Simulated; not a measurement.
# Se8Si8Hf8, r2SCAN: a self-consistent calculation at fixed positions

Program: an electronic-structure code (development build), plane waves with its own PAW datasets. The cell is disordered. It was generated, and needn't be a real material.

## Input

Lengths are in Å, energies in eV and positions fractional. Keys for the starting density, mixing and convergence are left out.

```yaml
crystal:
  lattice:
    - [7.77146, -0.056558, -0.252587]
    - [0.871372, 6.66654, 1.043569]
    - [0.247141, -0.836922, 8.847118]
  atoms:
    - { symbol: Se, position: [0.674118, 0.524152, 0.523983] }
    - { symbol: Se, position: [0.229084, 0.833413, 0.907178] }
    - { symbol: Se, position: [0.679611, 0.702709, 0.276357] }
    - { symbol: Se, position: [0.929315, 0.45187, 0.120781] }
    - { symbol: Se, position: [0.369128, 0.837919, 0.296484] }
    - { symbol: Se, position: [0.996469, 0.662838, 0.326954] }
    - { symbol: Se, position: [0.814877, 0.997681, 0.739806] }
    - { symbol: Se, position: [0.930902, 0.746369, 0.941664] }
    - { symbol: Si, position: [0.94848, 0.349382, 0.456995] }
    - { symbol: Si, position: [0.380592, 0.259925, 0.352769] }
    - { symbol: Si, position: [0.17128, 0.492052, 0.910547] }
    - { symbol: Si, position: [0.752035, 0.873091, 0.493246] }
    - { symbol: Si, position: [0.917978, 0.178705, 0.948612] }
    - { symbol: Si, position: [0.277132, 0.327694, 0.695866] }
    - { symbol: Si, position: [0.298563, 0.563317, 0.463265] }
    - { symbol: Si, position: [0.604367, 0.185834, 0.533898] }
    - { symbol: Hf, position: [0.239355, 0.152333, 0.090439] }
    - { symbol: Hf, position: [0.183822, 0.022651, 0.531431] }
    - { symbol: Hf, position: [0.894231, 0.070768, 0.254196] }
    - { symbol: Hf, position: [0.511681, 0.806968, 0.711082] }
    - { symbol: Hf, position: [0.014312, 0.639277, 0.645898] }
    - { symbol: Hf, position: [0.443529, 0.528782, 0.102232] }
    - { symbol: Hf, position: [0.608315, 0.35126, 0.809378] }
    - { symbol: Hf, position: [0.617582, 0.962389, 0.021072] }
kpoints:
  mp_grid: { grid: [3, 3, 2], shift: [0.5, 0.5, 0.0] }
magnetization:
  spin_polarized: false
scf:
  occupations: { method: fermi_dirac, width: 0.0143 }
  lower_state_search: "off"
hamiltonian:
  pseudopotentials: { kind: paw }
  xc: r2scan
basis:
  ecutwfc: 500
```

## Result

- Free energy: -174793.8126 eV per cell, -7283.0755 eV per atom (its zero depends on the PAW datasets)
- Energy extrapolated to zero smearing: -174793.8081 eV per cell
- Valence electrons: 368
- k-points at the start of the run: 10
- Spin: not polarised

Electrons near each atom are the smooth valence density's integral over a sphere (radii in Å: Se 1.40, Si 1.40, Hf 1.40). The spheres may overlap, only waves up to 11 Å⁻¹ are summed, and the values aren't ionic charges.

| Atom | Electrons |
|---|---|
| Se 1 | 15.45 |
| Se 2 | 15.24 |
| Se 3 | 15.48 |
| Se 4 | 15.28 |
| Se 5 | 15.29 |
| Se 6 | 15.37 |
| Se 7 | 15.38 |
| Se 8 | 15.41 |
| Si 9 | 3.44 |
| Si 10 | 3.51 |
| Si 11 | 3.68 |
| Si 12 | 3.82 |
| Si 13 | 3.45 |
| Si 14 | 3.37 |
| Si 15 | 3.43 |
| Si 16 | 3.57 |
| Hf 17 | 23.95 |
| Hf 18 | 23.89 |
| Hf 19 | 23.93 |
| Hf 20 | 23.89 |
| Hf 21 | 24.07 |
| Hf 22 | 23.82 |
| Hf 23 | 23.94 |
| Hf 24 | 23.90 |

Long-wave Fourier components of the smooth valence density, as its integral over the cell times exp(-iG·r), in electrons:

| h k l | d, Å | Re | Im |
|---|---|---|---|
| 0 0 1 | 8.871 | 25.5 | -4.52 |
| 1 0 0 | 7.723 | -1.53 | 15.5 |
| 0 1 0 | 6.744 | 21.5 | 51.4 |
| 1 0 -1 | 5.858 | -14.7 | 17.1 |
| 1 0 1 | 5.792 | -36.6 | -16.6 |
| 0 1 1 | 5.545 | -6.58 | -19.3 |
| 1 1 0 | 5.401 | 1.26 | -17.6 |
| 0 1 -1 | 5.208 | 17.2 | -15.7 |
| 1 -1 0 | 4.810 | 12.3 | -17.5 |
| 1 1 1 | 4.706 | -30.8 | 34.5 |
| 1 1 -1 | 4.526 | 20.3 | 16.0 |
| 0 0 2 | 4.436 | -12.9 | -37.9 |
| 1 -1 -1 | 4.326 | -25.7 | 52.8 |
| 1 -1 1 | 4.137 | 25.5 | -2.00 |

This state isn't known to be the ground state.
